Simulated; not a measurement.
# Ir3PrB2, r2SCAN: a self-consistent calculation at fixed positions

Program: an electronic-structure code (development build), plane waves with its own PAW datasets. The cell is a slab in vacuum. It was generated, and needn't be a real material.

## Input

Lengths are in Å, energies in eV and positions fractional. Keys for the starting density, mixing and convergence are left out.

```yaml
crystal:
  lattice:
    - [5.539481, 0.0, 0.0]
    - [2.586415, -4.653728, 0.0]
    - [0.0, 0.0, 18.74550485]
  atoms:
    - { symbol: Ir, position: [0.506903, 0.456663, 0.53346232], spin: 1.0 }
    - { symbol: Ir, position: [0.996942, 0.500303, 0.54541535], spin: 1.0 }
    - { symbol: Ir, position: [0.471742, 0.97968, 0.54655796], spin: 1.0 }
    - { symbol: Pr, position: [0.028839, 0.988077, 0.45344204], spin: 2.0 }
    - { symbol: B, position: [0.321378, 0.332919, 0.45815978] }
    - { symbol: B, position: [0.66016, 0.655097, 0.46047273] }
kpoints:
  mp_grid: { grid: [4, 4, 1], shift: [0.5, 0.5, 0.0] }
magnetization:
  spin_polarized: true
scf:
  occupations: { method: fermi_dirac }
hamiltonian:
  pseudopotentials: { kind: paw }
  xc: r2scan
efield:
  axis: 3
  dipole_correction: true
basis:
  ecutwfc: 500
```

## Result

- Free energy: -43104.0999 eV per cell, -7184.0167 eV per atom (its zero depends on the PAW datasets)
- Energy extrapolated to zero smearing: -43103.9939 eV per cell
- Valence electrons: 70
- k-points at the start of the run: 8
- Spin: collinear
- Total spin moment of the cell: about 1.4 μB

Electrons near each atom are the smooth valence density's integral over a sphere (radii in Å: Ir 1.40, Pr 1.40, B 1.15). The spheres may overlap, only waves up to 11 Å⁻¹ are summed, and the values aren't ionic charges. The spin moments are the program's own, from other spheres that don't overlap.

| Atom | Electrons | Spin moment, μB |
|---|---|---|
| Ir 1 | 16.17 | -0.10 |
| Ir 2 | 15.92 | -0.15 |
| Ir 3 | 15.97 | -0.12 |
| Pr 4 | 10.37 | 2.24 |
| B 5 | 2.69 | -0.09 |
| B 6 | 2.62 | -0.17 |

Long-wave Fourier components of the smooth valence density, as the integral over the cell of the density times exp(-iG·r), in electrons:

| h k l | d, Å | Re | Im |
|---|---|---|---|
| 0 0 1 | 18.745 | -66.3 | 7.97 |
| 0 0 2 | 9.373 | 56.1 | -14.9 |
| 0 0 3 | 6.248 | -41.6 | 20.0 |
| 1 0 0 | 4.842 | -6.84 | -3.36 |
| 1 0 1 | 4.688 | 6.70 | -1.48 |
| 1 0 -1 | 4.688 | 6.76 | 7.77 |
| 0 0 4 | 4.686 | 25.8 | -22.8 |
| 1 1 0 | 4.677 | -6.68 | -2.37 |
| 0 1 0 | 4.654 | -6.71 | -1.34 |
| 1 1 1 | 4.538 | 6.40 | -4.23 |
| 1 1 -1 | 4.538 | 5.78 | 8.60 |
| 0 1 1 | 4.517 | 6.99 | -2.97 |
| 0 1 -1 | 4.517 | 6.29 | 5.64 |
| 1 0 2 | 4.302 | -6.36 | 6.05 |

This state isn't known to be the ground state. An open f shell has many self-consistent states, and a run often ends in a higher one.
